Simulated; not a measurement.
# F8Be4Si4, PBE: a self-consistent calculation at fixed positions

Program: an electronic-structure code (development build), plane waves with its own PAW datasets. The cell is a known structure type with other elements put in, then strained and with its atoms displaced. It was generated, and needn't be a real material.

## Input

Lengths are in Å, energies in eV and positions fractional. Keys for the starting density, mixing and convergence are left out.

```yaml
crystal:
  lattice:
    - [5.272995, -0.028062, -0.069645]
    - [-0.032404, 6.143589, 0.050986]
    - [-0.065405, 0.041466, 4.755162]
  atoms:
    - { symbol: F, position: [0.094424, 0.123421, 0.368342] }
    - { symbol: F, position: [0.920532, 0.8817, 0.860524] }
    - { symbol: F, position: [0.424569, 0.646759, 0.871885] }
    - { symbol: F, position: [0.600623, 0.367383, 0.396174] }
    - { symbol: Be, position: [0.08545, 0.607479, 0.025542] }
    - { symbol: Be, position: [0.900904, 0.358527, 0.494498] }
    - { symbol: Be, position: [0.439435, 0.13975, 0.516974] }
    - { symbol: Be, position: [0.571687, 0.894741, 0.989024] }
    - { symbol: F, position: [0.068993, 0.619221, 0.373731] }
    - { symbol: F, position: [0.889048, 0.38477, 0.8706] }
    - { symbol: F, position: [0.423516, 0.132184, 0.868103] }
    - { symbol: F, position: [0.559037, 0.857076, 0.37495] }
    - { symbol: Si, position: [0.084797, 0.130208, 0.00614] }
    - { symbol: Si, position: [0.923295, 0.898218, 0.533663] }
    - { symbol: Si, position: [0.440727, 0.635633, 0.462855] }
    - { symbol: Si, position: [0.598501, 0.365968, 0.99204] }
kpoints:
  mp_grid: { grid: [4, 3, 4], shift: [0.0, 0.0, 0.5] }
magnetization:
  spin_polarized: false
scf:
  occupations: { method: fermi_dirac }
  lower_state_search: "off"
hamiltonian:
  pseudopotentials: { kind: paw }
  xc: pbe
basis:
  ecutwfc: 420
```

## Result

- Free energy: -9351.4744 eV per cell, -584.4672 eV per atom (its zero depends on the PAW datasets)
- Energy extrapolated to zero smearing: -9351.3908 eV per cell
- Valence electrons: 80
- k-points at the start of the run: 24
- Spin: not polarised

Electrons near each atom are the smooth valence density's integral over a sphere (radii in Å: F 0.96, Be 1.31, Si 1.40). The spheres may overlap, only waves up to 11 Å⁻¹ are summed, and the values aren't ionic charges.

| Atom | Electrons |
|---|---|
| F 1 | 6.89 |
| F 2 | 6.95 |
| F 3 | 6.78 |
| F 4 | 6.89 |
| Be 5 | 2.36 |
| Be 6 | 2.72 |
| Be 7 | 2.65 |
| Be 8 | 2.42 |
| F 9 | 6.80 |
| F 10 | 6.91 |
| F 11 | 6.90 |
| F 12 | 6.93 |
| Si 13 | 4.58 |
| Si 14 | 5.32 |
| Si 15 | 5.31 |
| Si 16 | 4.97 |

Long-wave Fourier components of the smooth valence density, as its integral over the cell times exp(-iG·r), in electrons:

| h k l | d, Å | Re | Im |
|---|---|---|---|
| 0 1 0 | 6.143 | 0.46 | -0.24 |
| 1 0 0 | 5.271 | -1.01 | 1.74 |
| 0 0 1 | 4.753 | -1.03 | 1.05 |
| 1 -1 0 | 4.021 | 0.66 | -1.74 |
| 1 1 0 | 3.980 | 3.44 | -3.12 |
| 0 1 1 | 3.790 | 0.68 | -1.33 |
| 0 1 -1 | 3.729 | 0.14 | -3.31 |
| 1 0 -1 | 3.578 | 1.79 | 0.69 |
| 1 0 1 | 3.484 | -1.89 | -0.74 |
| 1 -1 -1 | 3.119 | -1.42 | -0.89 |
| 0 2 0 | 3.071 | -1.93 | -0.20 |
| 1 1 -1 | 3.066 | 1.44 | -1.61 |
| 1 1 1 | 3.038 | -1.41 | 0.68 |
| 1 -1 1 | 3.023 | 0.98 | 0.32 |

This state isn't known to be the ground state.
